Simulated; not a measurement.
# SmZn, LDA: a self-consistent calculation at fixed positions

Program: an electronic-structure code (development build), plane waves with its own PAW datasets. The cell is a known structure type with other elements put in, at an estimated volume. It was generated, and needn't be a real material.

## Input

Lengths are in Å, energies in eV and positions fractional. Keys for the starting density, mixing and convergence are left out.

```yaml
crystal:
  lattice:
    - [0.0, 2.83589, 2.83589]
    - [2.83589, 0.0, 2.83589]
    - [2.83589, 2.83589, 0.0]
  atoms:
    - { symbol: Sm, position: [0.0, 0.0, 0.0] }
    - { symbol: Zn, position: [0.5, 0.5, 0.5] }
kpoints:
  mp_grid: { grid: [6, 6, 6], shift: [0.0, 0.0, 0.0] }
magnetization:
  spin_polarized: false
scf:
  occupations: { method: fermi_dirac, width: 0.0179 }
  lower_state_search: "off"
hamiltonian:
  pseudopotentials: { kind: paw }
  xc: lda
basis:
  ecutwfc: 420
```

## Result

- Free energy: -11289.7013 eV per cell, -5644.8507 eV per atom (its zero depends on the PAW datasets)
- Energy extrapolated to zero smearing: -11289.6773 eV per cell
- Valence electrons: 28
- k-points at the start of the run: 16
- Spin: not polarised

Electrons near each atom are the smooth valence density's integral over a sphere (radii in Å: Sm 1.40, Zn 1.40). The spheres may overlap, only waves up to 11 Å⁻¹ are summed, and the values aren't ionic charges.

| Atom | Electrons |
|---|---|
| Sm 1 | 13.79 |
| Zn 2 | 11.36 |

Long-wave Fourier components of the smooth valence density, as its integral over the cell times exp(-iG·r), in electrons:

| h k l | d, Å | Re | Im |
|---|---|---|---|
| 0 0 1 | 3.275 | 0.53 | 0.00 |
| 0 1 0 | 3.275 | 0.53 | 0.00 |
| 1 0 0 | 3.275 | 0.53 | 0.00 |
| 1 1 1 | 3.275 | 0.53 | 0.00 |
| 0 1 1 | 2.836 | 16.3 | 0.00 |
| 1 0 1 | 2.836 | 16.3 | 0.00 |
| 1 1 0 | 2.836 | 16.3 | 0.00 |
| 0 1 -1 | 2.005 | 11.5 | 0.00 |
| 1 0 -1 | 2.005 | 11.5 | 0.00 |
| 1 1 2 | 2.005 | 11.5 | 0.00 |
| 1 -1 0 | 2.005 | 11.5 | 0.00 |
| 1 2 1 | 2.005 | 11.5 | 0.00 |
| 2 1 1 | 2.005 | 11.5 | 0.00 |
| 0 1 2 | 1.710 | -1.77 | 0.00 |

This state isn't known to be the ground state.
